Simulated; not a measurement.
# Co2Ga2S2, r2SCAN: a self-consistent calculation at fixed positions

Program: an electronic-structure code (development build), plane waves with its own PAW datasets. The cell is a known structure type with other elements put in, then strained and with its atoms displaced. It was generated, and needn't be a real material.

## Input

Lengths are in Å, energies in eV and positions fractional. Keys for the starting density, mixing and convergence are left out.

```yaml
crystal:
  lattice:
    - [4.722613, 0.124567, 0.016889]
    - [0.149593, 5.778956, -0.256324]
    - [0.012505, -0.158034, 3.422451]
  atoms:
    - { symbol: Co, position: [0.288127, 0.020319, 0.973639] }
    - { symbol: Co, position: [0.714908, 0.469202, 0.523835] }
    - { symbol: Ga, position: [0.967035, 0.354782, 0.003924] }
    - { symbol: Ga, position: [0.892029, 0.851154, 0.498922] }
    - { symbol: S, position: [0.447055, 0.616601, 0.027881] }
    - { symbol: S, position: [0.517525, 0.149542, 0.488517] }
kpoints:
  mp_grid: { grid: [4, 3, 5], shift: [0.0, 0.5, 0.5] }
magnetization:
  spin_polarized: false
scf:
  occupations: { method: gaussian, width: 0.2256 }
  lower_state_search: "off"
hamiltonian:
  pseudopotentials: { kind: paw }
  xc: r2scan
basis:
  ecutwfc: 500
```

## Result

- Free energy: -19655.3246 eV per cell, -3275.8874 eV per atom (its zero depends on the PAW datasets)
- Energy extrapolated to zero smearing: -19655.2525 eV per cell
- Valence electrons: 72
- k-points at the start of the run: 31
- Spin: not polarised

Electrons near each atom are the smooth valence density's integral over a sphere (radii in Å: Co 1.39, Ga 1.40, S 1.32). The spheres may overlap, only waves up to 11 Å⁻¹ are summed, and the values aren't ionic charges.

| Atom | Electrons |
|---|---|
| Co 1 | 16.91 |
| Co 2 | 17.57 |
| Ga 3 | 12.34 |
| Ga 4 | 11.90 |
| S 5 | 5.36 |
| S 6 | 5.69 |

Long-wave Fourier components of the smooth valence density, as its integral over the cell times exp(-iG·r), in electrons:

| h k l | d, Å | Re | Im |
|---|---|---|---|
| 0 1 0 | 5.755 | -0.87 | -5.49 |
| 1 0 0 | 4.718 | 4.23 | 8.25 |
| 1 1 0 | 3.747 | -2.78 | -23.1 |
| 1 -1 0 | 3.558 | 0.21 | -22.8 |
| 0 0 1 | 3.412 | -0.17 | 3.15 |
| 0 1 -1 | 3.059 | 9.70 | -10.4 |
| 0 2 0 | 2.877 | 18.1 | 13.8 |
| 0 1 1 | 2.825 | 10.9 | -9.33 |
| 1 0 1 | 2.779 | 1.74 | -28.5 |
| 1 0 -1 | 2.751 | 1.46 | -27.2 |
| 1 1 -1 | 2.588 | -12.5 | -18.2 |
| 1 -1 1 | 2.545 | -9.63 | 10.3 |
| 1 2 0 | 2.516 | -22.4 | 14.5 |
| 1 1 1 | 2.462 | -6.10 | -17.7 |

This state isn't known to be the ground state.
